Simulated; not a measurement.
# PrSi, PBE: a self-consistent calculation at fixed positions

Program: an electronic-structure code (development build), plane waves with its own PAW datasets. The cell is a known structure type with other elements put in, then strained and with its atoms displaced. It was generated, and needn't be a real material.

## Input

Lengths are in Å, energies in eV and positions fractional. Keys for the starting density, mixing and convergence are left out.

```yaml
crystal:
  lattice:
    - [0.010364, 2.802456, 2.832096]
    - [2.846235, -0.021711, 2.86417]
    - [2.835326, 2.823621, -0.010801]
  atoms:
    - { symbol: Pr, position: [0.506381, 0.457965, 0.547714] }
    - { symbol: Si, position: [0.985146, 0.996059, 0.989199] }
kpoints:
  mp_grid: { grid: [6, 5, 6], shift: [0.5, 0.0, 0.0] }
magnetization:
  spin_polarized: false
scf:
  occupations: { method: fermi_dirac }
  lower_state_search: "off"
hamiltonian:
  pseudopotentials: { kind: paw }
  xc: pbe
basis:
  ecutwfc: 420
```

## Result

- Free energy: -7570.4610 eV per cell, -3785.2305 eV per atom (its zero depends on the PAW datasets)
- Energy extrapolated to zero smearing: -7570.3097 eV per cell
- Valence electrons: 17
- k-points at the start of the run: 90
- Spin: not polarised

Electrons near each atom are the smooth valence density's integral over a sphere (radii in Å: Pr 1.40, Si 1.40). The spheres may overlap, only waves up to 11 Å⁻¹ are summed, and the values aren't ionic charges.

| Atom | Electrons |
|---|---|
| Pr 1 | 10.55 |
| Si 2 | 3.48 |

Long-wave Fourier components of the smooth valence density, as its integral over the cell times exp(-iG·r), in electrons:

| h k l | d, Å | Re | Im |
|---|---|---|---|
| 0 1 0 | 3.301 | -4.65 | -1.64 |
| 0 0 1 | 3.285 | -4.57 | 2.00 |
| 1 1 1 | 3.268 | -4.84 | 0.77 |
| 1 0 0 | 3.252 | -4.81 | 0.40 |
| 1 1 0 | 2.853 | 5.91 | 1.23 |
| 0 1 1 | 2.836 | 5.95 | -0.08 |
| 1 0 1 | 2.824 | 5.60 | -1.46 |
| 0 1 -1 | 2.022 | 2.08 | 1.31 |
| 1 2 1 | 2.019 | 2.42 | 0.46 |
| 1 0 -1 | 2.004 | 2.32 | 0.61 |
| 1 -1 0 | 2.001 | 2.25 | -0.71 |
| 1 1 2 | 2.001 | 2.20 | -0.87 |
| 2 1 1 | 1.992 | 2.31 | -0.27 |
| 1 2 0 | 1.729 | -1.34 | -0.67 |

This state isn't known to be the ground state.
